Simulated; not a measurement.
# RuSr2H6, revPBE: a self-consistent calculation at fixed positions

Program: an electronic-structure code (development build), plane waves with its own PAW datasets. The cell is strained, with displaced atoms. It was generated, and needn't be a real material.

## Input

Lengths are in Å, energies in eV and positions fractional. Keys for the starting density, mixing and convergence are left out.

```yaml
crystal:
  lattice:
    - [0.165471, 3.750567, 3.622953]
    - [3.80726, 0.048045, 3.740379]
    - [3.912316, 3.973051, -0.057012]
  atoms:
    - { symbol: Ru, position: [0.998257, 0.997825, 0.006251] }
    - { symbol: Sr, position: [0.25685, 0.246234, 0.247301] }
    - { symbol: Sr, position: [0.758823, 0.744832, 0.757339] }
    - { symbol: H, position: [0.79455, 0.200118, 0.220093] }
    - { symbol: H, position: [0.225512, 0.804823, 0.231311] }
    - { symbol: H, position: [0.214165, 0.794335, 0.774064] }
    - { symbol: H, position: [0.789598, 0.210081, 0.764826] }
    - { symbol: H, position: [0.255035, 0.200725, 0.775368] }
    - { symbol: H, position: [0.779994, 0.782025, 0.235647] }
kpoints:
  mp_grid: { grid: [4, 4, 4], shift: [0.5, 0.5, 0.5] }
magnetization:
  spin_polarized: false
scf:
  occupations: { method: fermi_dirac }
  lower_state_search: "off"
hamiltonian:
  pseudopotentials: { kind: paw }
  xc: revpbe
basis:
  ecutwfc: 420
```

## Result

- Free energy: -13082.2051 eV per cell, -1453.5783 eV per atom (its zero depends on the PAW datasets)
- Energy extrapolated to zero smearing: -13082.2051 eV per cell
- Valence electrons: 42
- k-points at the start of the run: 32
- Spin: not polarised

Electrons near each atom are the smooth valence density's integral over a sphere (radii in Å: Ru 1.40, Sr 1.40, H 0.66). The spheres may overlap, only waves up to 11 Å⁻¹ are summed, and the values aren't ionic charges.

| Atom | Electrons |
|---|---|
| Ru 1 | 15.86 |
| Sr 2 | 8.06 |
| Sr 3 | 8.05 |
| H 4 | 0.76 |
| H 5 | 0.69 |
| H 6 | 0.73 |
| H 7 | 0.69 |
| H 8 | 0.70 |
| H 9 | 0.74 |

Long-wave Fourier components of the smooth valence density, as its integral over the cell times exp(-iG·r), in electrons:

| h k l | d, Å | Re | Im |
|---|---|---|---|
| 0 0 1 | 4.500 | 13.9 | -0.50 |
| 1 1 1 | 4.412 | 13.0 | -0.19 |
| 0 1 0 | 4.343 | 13.9 | 0.18 |
| 1 0 0 | 4.164 | 13.2 | 0.09 |
| 1 0 1 | 3.827 | 1.59 | 0.24 |
| 0 1 1 | 3.769 | 1.64 | -0.55 |
| 1 1 0 | 3.707 | 1.59 | 0.47 |
| 1 1 2 | 2.787 | 16.1 | -1.02 |
| 0 1 -1 | 2.728 | 15.8 | 0.79 |
| 1 2 1 | 2.668 | 15.4 | -0.21 |
| 1 0 -1 | 2.619 | 14.9 | 0.25 |
| 2 1 1 | 2.602 | 14.8 | -0.29 |
| 1 -1 0 | 2.594 | 14.9 | -0.75 |
| 1 0 2 | 2.373 | 6.67 | -0.49 |

This state isn't known to be the ground state.
